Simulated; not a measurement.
# CdCl6, r2SCAN: a self-consistent calculation at fixed positions

Program: an electronic-structure code (development build), plane waves with its own PAW datasets. The system is an isolated atom, molecule or cluster in a periodic box.

## Input

Lengths are in Å, energies in eV and positions fractional. Keys for the starting density, mixing and convergence are left out.

```yaml
crystal:
  lattice:
    - [13.367117, 0.0, 0.0]
    - [0.0, 13.523234, 0.0]
    - [0.0, 0.0, 14.179589]
  atoms:
    - { symbol: Cd, position: [0.501771887, 0.500769833, 0.49946322] }
    - { symbol: Cl, position: [0.457505089, 0.55384719, 0.349384316] }
    - { symbol: Cl, position: [0.610142831, 0.633658192, 0.517316603] }
    - { symbol: Cl, position: [0.540212123, 0.443930553, 0.650615684] }
    - { symbol: Cl, position: [0.389880181, 0.366341808, 0.481770304] }
    - { symbol: Cl, position: [0.629379627, 0.404780108, 0.436029159] }
    - { symbol: Cl, position: [0.370620373, 0.592750006, 0.56511371] }
kpoints:
  mp_grid: { grid: [1, 1, 1], shift: [0.0, 0.0, 0.0] }
magnetization:
  spin_polarized: false
scf:
  occupations: { method: fermi_dirac }
  lower_state_search: "off"
hamiltonian:
  pseudopotentials: { kind: paw }
  xc: r2scan
basis:
  ecutwfc: 500
```

## Result

- Free energy: -14767.8252 eV per cell, -2109.6893 eV per atom (its zero depends on the PAW datasets)
- Energy extrapolated to zero smearing: -14767.5342 eV per cell
- Valence electrons: 62
- k-points at the start of the run: 1
- Spin: not polarised

Electrons near each atom are the smooth valence density's integral over a sphere (radii in Å: Cd 1.40, Cl 1.28). The spheres may overlap, only waves up to 11 Å⁻¹ are summed, and the values aren't ionic charges.

| Atom | Electrons |
|---|---|
| Cd 1 | 19.21 |
| Cl 2 | 6.08 |
| Cl 3 | 6.08 |
| Cl 4 | 6.07 |
| Cl 5 | 6.05 |
| Cl 6 | 6.08 |
| Cl 7 | 6.06 |

Long-wave Fourier components of the smooth valence density, as its integral over the cell times exp(-iG·r), in electrons:

| h k l | d, Å | Re | Im |
|---|---|---|---|
| 0 0 1 | 14.180 | -53.4 | -0.06 |
| 0 1 0 | 13.523 | -52.4 | -0.08 |
| 1 0 0 | 13.367 | -52.2 | 0.13 |
| 0 1 1 | 9.786 | 44.5 | 0.10 |
| 0 1 -1 | 9.786 | 45.3 | -0.02 |
| 1 0 1 | 9.726 | 44.8 | -0.13 |
| 1 0 -1 | 9.726 | 44.6 | -0.22 |
| 1 1 0 | 9.507 | 45.1 | -0.03 |
| 1 -1 0 | 9.507 | 44.7 | -0.14 |
| 1 1 1 | 7.896 | -38.2 | 0.07 |
| 1 1 -1 | 7.896 | -37.1 | 0.16 |
| 1 -1 1 | 7.896 | -38.2 | 0.10 |
| 1 -1 -1 | 7.896 | -39.6 | 0.20 |
| 0 0 2 | 7.090 | 34.8 | 0.13 |

This state isn't known to be the ground state.
